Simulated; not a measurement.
# Be8B2, a composed functional: a self-consistent calculation at fixed positions

Program: an electronic-structure code (development build), plane waves with its own PAW datasets. The cell is strained, with displaced atoms. It was generated, and needn't be a real material.

## Input

Lengths are in Å, energies in eV and positions fractional. Keys for the starting density, mixing and convergence are left out.

```yaml
crystal:
  lattice:
    - [3.43879, -0.008031, -0.007763]
    - [-0.008031, 3.40735, -0.005699]
    - [-0.016244, -0.011925, 7.181347]
  atoms:
    - { symbol: Be, position: [0.030306, 0.996531, 0.012888] }
    - { symbol: Be, position: [0.483846, 0.474583, 0.000948] }
    - { symbol: Be, position: [0.010481, 0.531759, 0.500477] }
    - { symbol: Be, position: [0.495771, 0.954325, 0.528599] }
    - { symbol: B, position: [0.054946, 0.527687, 0.156183] }
    - { symbol: B, position: [0.439534, 0.976705, 0.844674] }
    - { symbol: Be, position: [0.967537, 0.000582, 0.324018] }
    - { symbol: Be, position: [0.487155, 0.514178, 0.31506] }
    - { symbol: Be, position: [0.50968, 0.522133, 0.732487] }
    - { symbol: Be, position: [0.016836, 0.969213, 0.712675] }
kpoints:
  mp_grid: { grid: [3, 3, 2], shift: [0, 0, 0] }
magnetization:
  spin_polarized: false
scf:
  occupations: { method: fermi_dirac }
hamiltonian:
  pseudopotentials: { kind: paw }
  xc:
    exchange: pbe
    correlation: pbe
    exx: [{ coeff: 0.383, omega: 0.415 }, { coeff: 0.095 }]
basis:
  ecutwfc: 420
```

## Result

The hybrid ran on the mesh above. Its free energy and density were then corrected to a 5×5×3 mesh, by adding the change that a PBE run showed between the two meshes.

- Free energy: -1053.7471 eV per cell, -105.3747 eV per atom (its zero depends on the PAW datasets)
- Valence electrons: 22
- k-points at the start of the run: 10
- Spin: not polarised

Electrons near each atom are the smooth valence density's integral over a sphere (radii in Å: Be 1.31, B 1.15). The spheres may overlap, only waves up to 11 Å⁻¹ are summed, and the values aren't ionic charges.

| Atom | Electrons |
|---|---|
| Be 1 | 2.45 |
| Be 2 | 2.50 |
| Be 3 | 2.31 |
| Be 4 | 2.34 |
| B 5 | 3.03 |
| B 6 | 3.24 |
| Be 7 | 2.28 |
| Be 8 | 2.32 |
| Be 9 | 2.57 |
| Be 10 | 2.54 |

Long-wave Fourier components of the smooth valence density, as its integral over the cell times exp(-iG·r), in electrons:

| h k l | d, Å | Re | Im |
|---|---|---|---|
| 0 0 1 | 7.181 | 1.07 | 0.40 |
| 0 0 2 | 3.591 | -0.65 | 0.31 |
| 1 0 0 | 3.439 | -0.04 | -1.61 |
| 0 1 0 | 3.407 | 0.01 | 1.31 |
| 1 0 -1 | 3.107 | -0.30 | 1.72 |
| 1 0 1 | 3.096 | 0.01 | -3.36 |
| 0 1 -1 | 3.082 | 0.09 | -2.81 |
| 0 1 1 | 3.074 | -0.28 | 2.29 |
| 1 0 -2 | 2.489 | 0.12 | 1.98 |
| 1 0 2 | 2.478 | 0.08 | -1.59 |
| 0 1 -2 | 2.476 | -0.10 | -1.79 |
| 0 1 2 | 2.467 | 0.07 | 1.49 |
| 1 -1 0 | 2.426 | -0.72 | -0.06 |
| 1 1 0 | 2.415 | -0.47 | 0.00 |

This state isn't known to be the ground state.
